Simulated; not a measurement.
# I4Tl2H2, a composed functional: a self-consistent calculation at fixed positions

Program: an electronic-structure code (development build), plane waves with its own PAW datasets. The cell is a known structure type with other elements put in, then strained and with its atoms displaced. It was generated, and needn't be a real material.

## Input

Lengths are in Å, energies in eV and positions fractional. Keys for the starting density, mixing and convergence are left out.

```yaml
crystal:
  lattice:
    - [-4.005124, 3.975725, 3.751888]
    - [3.990984, -4.008488, 3.772165]
    - [4.020301, 4.023665, -3.78756]
  atoms:
    - { symbol: I, position: [0.707364, 0.177655, 0.852566] }
    - { symbol: I, position: [0.186675, 0.331258, 0.497742] }
    - { symbol: I, position: [0.360115, 0.833367, 0.178244] }
    - { symbol: I, position: [0.826438, 0.700078, 0.555411] }
    - { symbol: Tl, position: [0.262947, 0.261511, 0.98359] }
    - { symbol: Tl, position: [0.78442, 0.775893, 0.999914] }
    - { symbol: H, position: [0.26828, 0.76579, 0.475214] }
    - { symbol: H, position: [0.773684, 0.268404, 0.521405] }
kpoints:
  mp_grid: { grid: [4, 4, 3], shift: [0.5, 0.0, 0.0] }
magnetization:
  spin_polarized: false
scf:
  occupations: { method: cold, width: 0.0386 }
  lower_state_search: "off"
hamiltonian:
  pseudopotentials: { kind: paw }
  xc: { exchange: rpw86, correlation: lyp }
basis:
  ecutwfc: 420
```

## Result

- Free energy: -53300.4514 eV per cell, -6662.5564 eV per atom (its zero depends on the PAW datasets)
- Energy extrapolated to zero smearing: -53300.4514 eV per cell
- Valence electrons: 96
- k-points at the start of the run: 24
- Spin: not polarised

Electrons near each atom are the smooth valence density's integral over a sphere (radii in Å: I 1.40, Tl 1.40, H 0.66). The spheres may overlap, only waves up to 11 Å⁻¹ are summed, and the values aren't ionic charges.

| Atom | Electrons |
|---|---|
| I 1 | 15.04 |
| I 2 | 15.02 |
| I 3 | 14.99 |
| I 4 | 15.05 |
| Tl 5 | 11.17 |
| Tl 6 | 11.19 |
| H 7 | 0.43 |
| H 8 | 0.43 |

Long-wave Fourier components of the smooth valence density, as its integral over the cell times exp(-iG·r), in electrons:

| h k l | d, Å | Re | Im |
|---|---|---|---|
| 0 0 1 | 5.671 | 6.23 | 4.34 |
| 1 -1 0 | 5.650 | 9.94 | 5.52 |
| 0 1 -1 | 5.505 | 1.09 | 0.21 |
| 1 0 -1 | 5.495 | 7.93 | -2.67 |
| 0 1 0 | 5.474 | 2.88 | 0.53 |
| 1 0 0 | 5.457 | 0.70 | 2.10 |
| 1 -1 -1 | 4.006 | -12.7 | -4.77 |
| 1 -1 1 | 4.000 | -6.26 | 5.21 |
| 1 1 -1 | 3.762 | 30.0 | 2.70 |
| 0 1 -2 | 3.248 | -36.5 | -6.83 |
| 1 0 -2 | 3.247 | 22.3 | 0.27 |
| 1 -2 1 | 3.235 | 31.5 | -2.89 |
| 1 -2 0 | 3.231 | -30.0 | -1.75 |
| 2 -1 -1 | 3.229 | -29.3 | -0.37 |

This state isn't known to be the ground state.
